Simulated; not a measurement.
# Re2O4, PBE +U: a self-consistent calculation at fixed positions

Program: an electronic-structure code (development build), plane waves with its own PAW datasets. The cell is a known structure type with other elements put in, at an estimated volume. It was generated, and needn't be a real material.

## Input

Lengths are in Å, energies in eV and positions fractional. Keys for the starting density, mixing and convergence are left out.

```yaml
crystal:
  lattice:
    - [4.75253428, 0.0, 0.0]
    - [0.0, 4.75253428, 0.0]
    - [0.0, 0.0, 3.12408638]
  atoms:
    - { symbol: Re, position: [0.0, 0.0, 0.0], spin: 3.0 }
    - { symbol: Re, position: [0.5, 0.5, 0.5], spin: 3.0 }
    - { symbol: O, position: [0.304, 0.304, 0.0] }
    - { symbol: O, position: [0.696, 0.696, 0.0] }
    - { symbol: O, position: [0.804, 0.196, 0.5] }
    - { symbol: O, position: [0.196, 0.804, 0.5] }
kpoints:
  mp_grid: { grid: [4, 4, 6], shift: [0.0, 0.0, 0.0] }
magnetization:
  spin_polarized: true
scf:
  occupations: { method: fermi_dirac, width: 0.0918 }
hamiltonian:
  pseudopotentials: { kind: paw }
  xc: pbe
  hubbard:
    projectors: all-electron-ortho-atomic
    sites: [{ species: Re, l: d, u_eff: 3.37 }]
basis:
  ecutwfc: 420
```

## Result

- Free energy: -23997.8236 eV per cell, -3999.6373 eV per atom (its zero depends on the PAW datasets)
- Energy extrapolated to zero smearing: -23997.8229 eV per cell
- Valence electrons: 54
- k-points at the start of the run: 52 (the crystal's symmetry wasn't imposed)
- Spin: collinear
- Total spin moment of the cell: about 0.0 μB

Electrons near each atom are the smooth valence density's integral over a sphere (radii in Å: Re 1.40, O 0.95). The spheres may overlap, only waves up to 11 Å⁻¹ are summed, and the values aren't ionic charges. The spin moments are the program's own, from other spheres that don't overlap.

| Atom | Electrons | Spin moment, μB |
|---|---|---|
| Re 1 | 13.81 | -1.47 |
| Re 2 | 13.81 | 1.47 |
| O 3 | 5.79 | 0.05 |
| O 4 | 5.79 | 0.05 |
| O 5 | 5.79 | -0.05 |
| O 6 | 5.79 | -0.05 |

Long-wave Fourier components of the smooth valence density, as its integral over the cell times exp(-iG·r), in electrons:

| h k l | d, Å | Re | Im |
|---|---|---|---|
| 1 1 0 | 3.361 | 19.9 | 0.00 |
| 1 -1 0 | 3.361 | 19.9 | 0.00 |
| 0 1 1 | 2.611 | 8.46 | 0.00 |
| 0 1 -1 | 2.611 | 8.46 | 0.00 |
| 1 0 1 | 2.611 | 8.46 | 0.00 |
| 1 0 -1 | 2.611 | 8.46 | 0.00 |
| 0 2 0 | 2.376 | 0.78 | 0.00 |
| 2 0 0 | 2.376 | 0.78 | 0.00 |
| 1 1 1 | 2.288 | -12.7 | 0.00 |
| 1 1 -1 | 2.288 | -12.7 | 0.00 |
| 1 -1 1 | 2.288 | 12.7 | 0.00 |
| 1 -1 -1 | 2.288 | 12.7 | 0.00 |
| 1 2 0 | 2.125 | 7.77 | 0.00 |
| 1 -2 0 | 2.125 | -7.77 | 0.00 |

This state isn't known to be the ground state.
